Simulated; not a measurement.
# Na2SbC2, PBE: a self-consistent calculation at fixed positions

Program: an electronic-structure code (development build), plane waves with its own PAW datasets. The cell is a known structure type with other elements put in, then strained and with its atoms displaced. It was generated, and needn't be a real material.

## Input

Lengths are in Å, energies in eV and positions fractional. Keys for the starting density, mixing and convergence are left out.

```yaml
crystal:
  lattice:
    - [-2.877674, 2.988839, 2.881814]
    - [2.898926, -2.94694, 2.861173]
    - [2.815667, 2.884933, -2.839925]
  atoms:
    - { symbol: Na, position: [0.744979, 0.248235, 0.495872] }
    - { symbol: Na, position: [0.248103, 0.752762, 0.50115] }
    - { symbol: Sb, position: [0.506764, 0.502532, 0.000561] }
    - { symbol: C, position: [0.903231, 0.89852, 0.002942] }
    - { symbol: C, position: [0.110057, 0.106102, 0.998685] }
kpoints:
  mp_grid: { grid: [4, 5, 5], shift: [0.5, 0.5, 0.0] }
magnetization:
  spin_polarized: false
scf:
  occupations: { method: fermi_dirac }
  lower_state_search: "off"
hamiltonian:
  pseudopotentials: { kind: paw }
  xc: pbe
basis:
  ecutwfc: 420
```

## Result

- Free energy: -9955.9209 eV per cell, -1991.1842 eV per atom (its zero depends on the PAW datasets)
- Energy extrapolated to zero smearing: -9955.8817 eV per cell
- Valence electrons: 41
- k-points at the start of the run: 50
- Spin: not polarised

Electrons near each atom are the smooth valence density's integral over a sphere (radii in Å: Na 1.40, Sb 1.40, C 1.06). The spheres may overlap, only waves up to 11 Å⁻¹ are summed, and the values aren't ionic charges.

| Atom | Electrons |
|---|---|
| Na 1 | 8.25 |
| Na 2 | 8.25 |
| Sb 3 | 13.20 |
| C 4 | 4.33 |
| C 5 | 4.33 |

Long-wave Fourier components of the smooth valence density, as its integral over the cell times exp(-iG·r), in electrons:

| h k l | d, Å | Re | Im |
|---|---|---|---|
| 1 -1 0 | 4.140 | 2.42 | -0.84 |
| 1 0 0 | 4.136 | -6.38 | 0.27 |
| 0 1 -1 | 4.076 | -6.22 | 0.09 |
| 0 1 0 | 4.066 | -5.97 | 0.10 |
| 0 0 1 | 4.052 | 2.31 | -0.21 |
| 1 0 -1 | 4.035 | -6.28 | 0.25 |
| 1 -1 1 | 2.936 | 26.3 | 0.04 |
| 1 1 -1 | 2.871 | -3.17 | -0.66 |
| 1 -1 -1 | 2.857 | 25.8 | -0.09 |
| 2 -1 0 | 2.403 | -4.25 | 0.30 |
| 1 -2 1 | 2.386 | -4.33 | 0.05 |
| 1 0 1 | 2.375 | -3.96 | 0.20 |
| 2 0 -1 | 2.365 | 19.9 | -0.24 |
| 1 -2 0 | 2.362 | -4.51 | 0.04 |

This state isn't known to be the ground state.
